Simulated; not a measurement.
# NBiCa3, RPBE: a self-consistent calculation at fixed positions

Program: an electronic-structure code (development build), plane waves with its own PAW datasets. The cell is strained, with displaced atoms. It was generated, and needn't be a real material.

## Input

Lengths are in Å, energies in eV and positions fractional. Keys for the starting density, mixing and convergence are left out.

```yaml
crystal:
  lattice:
    - [4.856132, 0.071104, 0.110025]
    - [0.071104, 4.910331, -0.053307]
    - [0.110025, -0.053307, 5.076756]
  atoms:
    - { symbol: "N", position: [0.544133, 0.528054, 0.473002] }
    - { symbol: Bi, position: [0.946843, 0.991265, 0.040565] }
    - { symbol: Ca, position: [0.051372, 0.515155, 0.500376] }
    - { symbol: Ca, position: [0.425605, 0.01826, 0.490768] }
    - { symbol: Ca, position: [0.501308, 0.494326, 0.964103] }
kpoints:
  mp_grid: { grid: [4, 4, 4], shift: [0.0, 0.5, 0.0] }
magnetization:
  spin_polarized: false
scf:
  occupations: { method: fermi_dirac }
  lower_state_search: "off"
hamiltonian:
  pseudopotentials: { kind: paw }
  xc: rpbe
basis:
  ecutwfc: 420
```

## Result

- Free energy: -18264.9745 eV per cell, -3652.9949 eV per atom (its zero depends on the PAW datasets)
- Energy extrapolated to zero smearing: -18264.9736 eV per cell
- Valence electrons: 50
- k-points at the start of the run: 32
- Spin: not polarised

Electrons near each atom are the smooth valence density's integral over a sphere (radii in Å: N 1.02, Bi 1.40, Ca 1.40). The spheres may overlap, only waves up to 11 Å⁻¹ are summed, and the values aren't ionic charges.

| Atom | Electrons |
|---|---|
| N 1 | 4.70 |
| Bi 2 | 12.98 |
| Ca 3 | 8.56 |
| Ca 4 | 8.52 |
| Ca 5 | 8.48 |

Long-wave Fourier components of the smooth valence density, as its integral over the cell times exp(-iG·r), in electrons:

| h k l | d, Å | Re | Im |
|---|---|---|---|
| 0 0 1 | 5.072 | -1.09 | -2.48 |
| 0 1 0 | 4.908 | -0.60 | 1.04 |
| 1 0 0 | 4.851 | -0.68 | -0.73 |
| 1 0 1 | 3.587 | 6.73 | 4.19 |
| 0 1 -1 | 3.567 | 6.64 | 3.19 |
| 1 1 0 | 3.503 | 6.85 | 2.29 |
| 0 1 1 | 3.488 | 6.97 | -3.75 |
| 1 0 -1 | 3.430 | 4.91 | 9.19 |
| 1 -1 0 | 3.400 | 7.56 | -0.19 |
| 1 1 1 | 2.905 | 19.5 | 3.30 |
| 1 -1 1 | 2.887 | 19.1 | 2.95 |
| 1 1 -1 | 2.860 | 18.6 | 4.75 |
| 1 -1 -1 | 2.765 | 17.7 | 4.54 |
| 0 0 2 | 2.536 | 22.3 | 0.49 |

This state isn't known to be the ground state.
